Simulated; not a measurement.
# Br4S2Sc4, LDA with spin-orbit coupling: a self-consistent calculation at fixed positions

Program: an electronic-structure code (development build), plane waves with its own PAW datasets. The cell is a known structure type with other elements put in, at an estimated volume. It was generated, and needn't be a real material.

## Input

Lengths are in Å, energies in eV and positions fractional. Keys for the starting density, mixing and convergence are left out.

```yaml
crystal:
  lattice:
    - [2.042837, 3.538294, 0.0]
    - [-2.042837, 3.538294, 0.0]
    - [0.0, 0.0, 14.532492]
  atoms:
    - { symbol: Br, position: [0.3333, 0.3334, 0.0661] }
    - { symbol: Br, position: [0.6666, 0.6667, 0.5661] }
    - { symbol: Br, position: [0.3333, 0.3334, 0.4339] }
    - { symbol: Br, position: [0.6667, 0.6667, 0.9339] }
    - { symbol: S, position: [0.0, 0.0, 0.25] }
    - { symbol: S, position: [0.0, 0.0, 0.75] }
    - { symbol: Sc, position: [0.3333, 0.3334, 0.89298] }
    - { symbol: Sc, position: [0.6666, 0.6667, 0.39298] }
    - { symbol: Sc, position: [0.3333, 0.3334, 0.60702] }
    - { symbol: Sc, position: [0.6667, 0.6667, 0.10702] }
kpoints:
  mp_grid: { grid: [5, 5, 2], shift: [0.0, 0.0, 0.5] }
magnetization:
  noncollinear: true
  spin_orbit: true
scf:
  occupations: { method: fermi_dirac, width: 0.0396 }
hamiltonian:
  pseudopotentials: { kind: paw_fr }
  xc: lda
basis:
  ecutwfc: 420
```

## Result

- Free energy: -20879.6972 eV per cell, -2087.9697 eV per atom (its zero depends on the PAW datasets)
- Energy extrapolated to zero smearing: -20879.6704 eV per cell
- Valence electrons: 84
- k-points at the start of the run: 15
- Spin: spinor wavefunctions, with every site's spin moment under 0.01 μB

Electrons near each atom are the smooth valence density's integral over a sphere (radii in Å: Br 1.40, S 1.32, Sc 1.40). The spheres may overlap, only waves up to 11 Å⁻¹ are summed, and the values aren't ionic charges.

| Atom | Electrons |
|---|---|
| Br 1 | 6.52 |
| Br 2 | 6.52 |
| Br 3 | 6.52 |
| Br 4 | 6.52 |
| S 5 | 5.11 |
| S 6 | 5.11 |
| Sc 7 | 9.93 |
| Sc 8 | 9.93 |
| Sc 9 | 9.93 |
| Sc 10 | 9.93 |

Long-wave Fourier components of the smooth valence density, as its integral over the cell times exp(-iG·r), in electrons:

| h k l | d, Å | Re | Im |
|---|---|---|---|
| 0 0 2 | 7.266 | 14.2 | 0.00 |
| 0 0 4 | 3.633 | -20.5 | 0.00 |
| 0 1 0 | 3.538 | -15.0 | 0.01 |
| 1 1 0 | 3.538 | -15.0 | 0.00 |
| 1 0 0 | 3.538 | -15.0 | 0.00 |
| 0 1 1 | 3.438 | 10.2 | 0.00 |
| 0 1 -1 | 3.438 | -10.2 | 0.00 |
| 1 0 1 | 3.438 | 10.2 | 0.00 |
| 1 0 -1 | 3.438 | -10.2 | 0.00 |
| 1 1 1 | 3.438 | -10.2 | 0.00 |
| 1 1 -1 | 3.438 | 10.2 | 0.00 |
| 0 1 2 | 3.181 | -13.1 | 0.00 |
| 0 1 -2 | 3.181 | -13.1 | 0.00 |
| 1 1 2 | 3.181 | -13.1 | 0.00 |

This state isn't known to be the ground state.
